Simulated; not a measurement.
# AgPr, PBE: a self-consistent calculation at fixed positions

Program: an electronic-structure code (development build), plane waves with its own PAW datasets. The cell is a known structure type with other elements put in, at an estimated volume. It was generated, and needn't be a real material.

## Input

Lengths are in Å, energies in eV and positions fractional. Keys for the starting density, mixing and convergence are left out.

```yaml
crystal:
  lattice:
    - [3.691152, 0.0, 0.0]
    - [0.0, 3.691152, 0.0]
    - [0.0, 0.0, 3.691152]
  atoms:
    - { symbol: Ag, position: [0.0, 0.0, 0.0] }
    - { symbol: Pr, position: [0.5, 0.5, 0.5] }
kpoints:
  mp_grid: { grid: [5, 5, 5], shift: [0.5, 0.5, 0.5] }
magnetization:
  spin_polarized: false
scf:
  occupations: { method: fermi_dirac }
  lower_state_search: "off"
hamiltonian:
  pseudopotentials: { kind: paw }
  xc: pbe
basis:
  ecutwfc: 420
```

## Result

- Free energy: -14524.9220 eV per cell, -7262.4610 eV per atom (its zero depends on the PAW datasets)
- Energy extrapolated to zero smearing: -14524.6843 eV per cell
- Valence electrons: 32
- k-points at the start of the run: 10
- Spin: not polarised

Electrons near each atom are the smooth valence density's integral over a sphere (radii in Å: Ag 1.40, Pr 1.40). The spheres may overlap, only waves up to 11 Å⁻¹ are summed, and the values aren't ionic charges.

| Atom | Electrons |
|---|---|
| Ag 1 | 18.13 |
| Pr 2 | 10.42 |

Long-wave Fourier components of the smooth valence density, as its integral over the cell times exp(-iG·r), in electrons:

| h k l | d, Å | Re | Im |
|---|---|---|---|
| 0 0 1 | 3.691 | 7.22 | 0.00 |
| 0 1 0 | 3.691 | 7.22 | 0.00 |
| 1 0 0 | 3.691 | 7.22 | 0.00 |
| 0 1 1 | 2.610 | 15.7 | 0.00 |
| 0 1 -1 | 2.610 | 15.7 | 0.00 |
| 1 0 1 | 2.610 | 15.7 | 0.00 |
| 1 0 -1 | 2.610 | 15.7 | 0.00 |
| 1 1 0 | 2.610 | 15.7 | 0.00 |
| 1 -1 0 | 2.610 | 15.7 | 0.00 |
| 1 1 1 | 2.131 | 5.96 | 0.00 |
| 1 1 -1 | 2.131 | 5.96 | 0.00 |
| 1 -1 1 | 2.131 | 5.96 | 0.00 |
| 1 -1 -1 | 2.131 | 5.96 | 0.00 |
| 0 0 2 | 1.846 | 9.21 | 0.00 |

This state isn't known to be the ground state.
